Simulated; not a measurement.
# Tl4Ca2O7, a composed functional: a self-consistent calculation at fixed positions

Program: an electronic-structure code (development build), plane waves with its own PAW datasets. The cell is a crystal's, with a point defect. It was generated, and needn't be a real material.

## Input

Lengths are in Å, energies in eV and positions fractional. Keys for the starting density, mixing and convergence are left out.

```yaml
crystal:
  lattice:
    - [3.40977, -0.021065, 0.04129]
    - [1.739795, -5.591621, -0.139083]
    - [-0.130111, -0.303718, -10.452141]
  atoms:
    - { symbol: Tl, position: [0.385533, 0.286589, 0.927262] }
    - { symbol: Tl, position: [0.643089, 0.733007, 0.423114] }
    - { symbol: Tl, position: [0.63229, 0.705889, 0.07723] }
    - { symbol: Tl, position: [0.3427, 0.267589, 0.580227] }
    - { symbol: Ca, position: [0.135178, 0.790545, 0.748106] }
    - { symbol: Ca, position: [0.901985, 0.207756, 0.253833] }
    - { symbol: O, position: [0.736459, 0.589565, 0.867792] }
    - { symbol: O, position: [0.652081, 0.597453, 0.62611] }
    - { symbol: O, position: [0.301202, 0.451358, 0.128798] }
    - { symbol: O, position: [0.028964, 0.981769, 0.003127] }
    - { symbol: O, position: [0.018547, 0.004486, 0.499512] }
    - { symbol: O, position: [0.436373, 0.086914, 0.750605] }
    - { symbol: O, position: [0.523758, 0.920292, 0.243602] }
kpoints:
  mp_grid: { grid: [6, 3, 2], shift: [0.0, 0.0, 0.0] }
magnetization:
  spin_polarized: false
scf:
  occupations: { method: fermi_dirac }
  lower_state_search: "off"
hamiltonian:
  pseudopotentials: { kind: paw }
  xc: { exchange: pbe, correlation: pbe }
total_charge: 1
basis:
  ecutwfc: 420
```

## Result

- Free energy: -53389.1221 eV per cell, -4106.8555 eV per atom (its zero depends on the PAW datasets)
- Energy extrapolated to zero smearing: -53389.0758 eV per cell
- Valence electrons: 113
- k-points at the start of the run: 20
- Spin: not polarised

Electrons near each atom are the smooth valence density's integral over a sphere (radii in Å: Tl 1.40, Ca 1.40, O 0.95). The spheres may overlap, only waves up to 11 Å⁻¹ are summed, and the values aren't ionic charges.

| Atom | Electrons |
|---|---|
| Tl 1 | 11.12 |
| Tl 2 | 11.28 |
| Tl 3 | 11.28 |
| Tl 4 | 11.29 |
| Ca 5 | 8.60 |
| Ca 6 | 8.45 |
| O 7 | 5.52 |
| O 8 | 5.49 |
| O 9 | 5.58 |
| O 10 | 5.48 |
| O 11 | 5.50 |
| O 12 | 5.65 |
| O 13 | 5.62 |

Long-wave Fourier components of the smooth valence density, as its integral over the cell times exp(-iG·r), in electrons:

| h k l | d, Å | Re | Im |
|---|---|---|---|
| 0 0 1 | 10.437 | 4.13 | 4.17 |
| 0 1 0 | 5.574 | 2.95 | 4.79 |
| 0 0 2 | 5.218 | 6.64 | -6.56 |
| 0 1 1 | 5.039 | -2.84 | -3.68 |
| 0 1 -1 | 4.802 | -8.93 | 2.20 |
| 0 1 2 | 3.924 | -6.63 | 4.94 |
| 0 1 -2 | 3.704 | -3.53 | -4.49 |
| 0 0 3 | 3.479 | -3.13 | 2.62 |
| 1 1 0 | 3.272 | -10.2 | -7.46 |
| 1 0 0 | 3.248 | -14.6 | 0.68 |
| 1 0 -1 | 3.137 | -12.6 | -0.37 |
| 1 1 -1 | 3.129 | 10.4 | 5.98 |
| 1 1 1 | 3.116 | -7.82 | 3.50 |
| 1 0 1 | 3.066 | 9.26 | -3.83 |

This state isn't known to be the ground state.
